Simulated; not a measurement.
# SbAl4O4Rb2, a composed functional: a self-consistent calculation at fixed positions

Program: an electronic-structure code (development build), plane waves with its own PAW datasets. The cell is a known structure type with other elements put in, at an estimated volume. It was generated, and needn't be a real material.

## Input

Lengths are in Å, energies in eV and positions fractional. Keys for the starting density, mixing and convergence are left out.

```yaml
crystal:
  lattice:
    - [6.224571, 0.0, 0.0]
    - [-2.886788, 5.578702, 0.0]
    - [-1.114935, -1.094253, 6.841287]
  atoms:
    - { symbol: Sb, position: [0.0, 0.0, 0.5] }
    - { symbol: Al, position: [0.17431, 0.39301, 0.35587] }
    - { symbol: Al, position: [0.82569, 0.60699, 0.64413] }
    - { symbol: Al, position: [0.22613, 0.23104, 0.8447] }
    - { symbol: Al, position: [0.77387, 0.76896, 0.1553] }
    - { symbol: O, position: [0.7634, 0.0281, 0.5246] }
    - { symbol: O, position: [0.2366, 0.9719, 0.4754] }
    - { symbol: O, position: [0.2535, 0.7771, 0.0685] }
    - { symbol: O, position: [0.7465, 0.2229, 0.9315] }
    - { symbol: Rb, position: [0.57143, 0.22727, 0.24637] }
    - { symbol: Rb, position: [0.42857, 0.77273, 0.75363] }
kpoints:
  mp_grid: { grid: [4, 3, 3], shift: [0.0, 0.5, 0.5] }
magnetization:
  spin_polarized: false
scf:
  occupations: { method: fermi_dirac }
  lower_state_search: "off"
hamiltonian:
  pseudopotentials: { kind: paw }
  xc: { exchange: { slater: 0.25, b88: 0.75 }, correlation: lda }
basis:
  ecutwfc: 420
```

## Result

- Free energy: -17512.5803 eV per cell, -1592.0528 eV per atom (its zero depends on the PAW datasets)
- Energy extrapolated to zero smearing: -17512.4432 eV per cell
- Valence electrons: 69
- k-points at the start of the run: 19
- Spin: not polarised

Electrons near each atom are the smooth valence density's integral over a sphere (radii in Å: Sb 1.40, Al 1.40, O 0.95, Rb 1.40). The spheres may overlap, only waves up to 11 Å⁻¹ are summed, and the values aren't ionic charges.

| Atom | Electrons |
|---|---|
| Sb 1 | 15.74 |
| Al 2 | 1.77 |
| Al 3 | 1.77 |
| Al 4 | 1.73 |
| Al 5 | 1.73 |
| O 6 | 5.97 |
| O 7 | 5.97 |
| O 8 | 5.36 |
| O 9 | 5.36 |
| Rb 10 | 7.57 |
| Rb 11 | 7.57 |

Long-wave Fourier components of the smooth valence density, as its integral over the cell times exp(-iG·r), in electrons:

| h k l | d, Å | Re | Im |
|---|---|---|---|
| 0 0 1 | 6.841 | -13.8 | 0.00 |
| 0 1 0 | 5.509 | 25.0 | 0.00 |
| 1 0 0 | 5.401 | 2.69 | 0.00 |
| 1 -1 0 | 5.333 | -3.67 | 0.00 |
| 1 0 -1 | 4.762 | -13.1 | 0.00 |
| 0 1 -1 | 4.666 | -12.4 | 0.00 |
| 1 -1 -1 | 4.329 | -8.66 | 0.00 |
| 1 -1 1 | 4.093 | -28.8 | 0.00 |
| 0 1 1 | 3.994 | -23.8 | 0.00 |
| 1 0 1 | 3.858 | -13.1 | 0.00 |
| 0 0 2 | 3.421 | 14.9 | 0.00 |
| 1 0 -2 | 3.216 | 20.0 | 0.00 |
| 1 1 0 | 3.173 | 21.5 | 0.00 |
| 1 1 -1 | 3.151 | -9.88 | 0.00 |

This state isn't known to be the ground state.
